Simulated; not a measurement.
# Si4Ru2Mn2, a composed functional: a self-consistent calculation at fixed positions

Program: an electronic-structure code (development build), plane waves with its own PAW datasets. The cell is a known structure type with other elements put in, then strained and with its atoms displaced. It was generated, and needn't be a real material.

## Input

Lengths are in Å, energies in eV and positions fractional. Keys for the starting density, mixing and convergence are left out.

```yaml
crystal:
  lattice:
    - [3.817269, 0.038012, 0.048256]
    - [1.82763, -7.760778, -0.300637]
    - [-0.047354, -0.149549, -3.701017]
  atoms:
    - { symbol: Si, position: [0.480408, 0.060768, 0.728937] }
    - { symbol: Si, position: [0.530227, 0.926722, 0.252371] }
    - { symbol: Ru, position: [0.100858, 0.796252, 0.753098] }
    - { symbol: Ru, position: [0.869812, 0.212451, 0.257635] }
    - { symbol: Si, position: [0.323215, 0.354628, 0.759324] }
    - { symbol: Si, position: [0.669979, 0.647478, 0.25003] }
    - { symbol: Mn, position: [0.737002, 0.50248, 0.750304] }
    - { symbol: Mn, position: [0.249182, 0.508665, 0.245404] }
kpoints:
  mp_grid: { grid: [5, 3, 5], shift: [0.0, 0.5, 0.5] }
magnetization:
  spin_polarized: false
scf:
  occupations: { method: fermi_dirac }
  lower_state_search: "off"
hamiltonian:
  pseudopotentials: { kind: paw }
  xc: { exchange: { rpbe: 0.64, rpw86: 0.36 }, correlation: vwn5 }
basis:
  ecutwfc: 420
```

## Result

- Free energy: -22391.5366 eV per cell, -2798.9421 eV per atom (its zero depends on the PAW datasets)
- Energy extrapolated to zero smearing: -22391.3546 eV per cell
- Valence electrons: 78
- k-points at the start of the run: 38
- Spin: not polarised

Electrons near each atom are the smooth valence density's integral over a sphere (radii in Å: Si 1.40, Ru 1.40, Mn 1.40). The spheres may overlap, only waves up to 11 Å⁻¹ are summed, and the values aren't ionic charges.

| Atom | Electrons |
|---|---|
| Si 1 | 4.00 |
| Si 2 | 4.07 |
| Ru 3 | 14.97 |
| Ru 4 | 14.93 |
| Si 5 | 4.30 |
| Si 6 | 4.56 |
| Mn 7 | 15.43 |
| Mn 8 | 15.41 |

Long-wave Fourier components of the smooth valence density, as its integral over the cell times exp(-iG·r), in electrons:

| h k l | d, Å | Re | Im |
|---|---|---|---|
| 0 1 0 | 7.759 | -18.6 | 1.05 |
| 0 2 0 | 3.880 | 5.21 | -0.35 |
| 1 0 0 | 3.722 | 10.9 | 1.65 |
| 0 0 1 | 3.691 | -0.14 | -0.01 |
| 1 1 0 | 3.689 | 15.4 | 1.19 |
| 0 1 1 | 3.444 | -17.4 | 1.32 |
| 0 1 -1 | 3.232 | 15.6 | 0.13 |
| 1 -1 0 | 3.099 | -8.08 | -0.81 |
| 1 2 0 | 3.043 | -7.31 | -0.26 |
| 0 2 1 | 2.790 | -9.88 | 1.11 |
| 1 0 -1 | 2.679 | 6.18 | -1.00 |
| 1 1 -1 | 2.615 | -8.21 | 1.01 |
| 1 1 1 | 2.604 | 7.96 | 0.15 |
| 0 3 0 | 2.586 | -29.0 | 3.01 |

This state isn't known to be the ground state.
